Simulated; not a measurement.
# ZrB, r2SCAN: a self-consistent calculation at fixed positions

Program: an electronic-structure code (development build), plane waves with its own PAW datasets. The system is an isolated atom, molecule or cluster in a periodic box.

## Input

Lengths are in Å, energies in eV and positions fractional. Keys for the starting density, mixing and convergence are left out.

```yaml
crystal:
  lattice:
    - [12.363717, 0.0, 0.0]
    - [0.0, 11.920239, 0.0]
    - [0.0, 0.0, 13.281209]
  atoms:
    - { symbol: Zr, position: [0.54806394, 0.486475627, 0.565988019], spin: 1.0 }
    - { symbol: B, position: [0.45193606, 0.513524373, 0.434011981], spin: 1.0 }
kpoints:
  mp_grid: { grid: [1, 1, 1], shift: [0.0, 0.0, 0.0] }
magnetization:
  spin_polarized: true
scf:
  occupations: { method: fermi_dirac }
hamiltonian:
  pseudopotentials: { kind: paw }
  xc: r2scan
basis:
  ecutwfc: 500
total_charge: 1
```

## Result

- Free energy: -4338.1647 eV per cell, -2169.0824 eV per atom (its zero depends on the PAW datasets)
- Energy extrapolated to zero smearing: -4338.1586 eV per cell
- Valence electrons: 14
- k-points at the start of the run: 1
- Spin: collinear
- Total spin moment of the cell: about 4.0 μB

Electrons near each atom are the smooth valence density's integral over a sphere (radii in Å: Zr 1.40, B 1.15). The spheres may overlap, only waves up to 11 Å⁻¹ are summed, and the values aren't ionic charges. The spin moments are the program's own, from other spheres that don't overlap.

| Atom | Electrons | Spin moment, μB |
|---|---|---|
| Zr 1 | 10.05 | 0.97 |
| B 2 | 2.24 | 0.72 |

Long-wave Fourier components of the smooth valence density, as its integral over the cell times exp(-iG·r), in electrons:

| h k l | d, Å | Re | Im |
|---|---|---|---|
| 0 0 1 | 13.281 | -12.4 | 3.00 |
| 1 0 0 | 12.364 | -12.9 | 2.21 |
| 0 1 0 | 11.920 | -13.3 | -0.63 |
| 1 0 1 | 9.050 | 9.92 | -4.73 |
| 1 0 -1 | 9.050 | 13.0 | 0.83 |
| 0 1 1 | 8.871 | 12.3 | -2.34 |
| 0 1 -1 | 8.871 | 11.4 | 3.45 |
| 1 1 0 | 8.581 | 12.6 | -1.55 |
| 1 -1 0 | 8.581 | 12.0 | -2.73 |
| 1 1 1 | 7.208 | -10.1 | 4.12 |
| 1 1 -1 | 7.208 | -12.2 | -1.39 |
| 1 -1 1 | 7.208 | -8.80 | 5.02 |
| 1 -1 -1 | 7.208 | -12.5 | -0.20 |
| 0 0 2 | 6.641 | 8.41 | -5.12 |

This state isn't known to be the ground state.
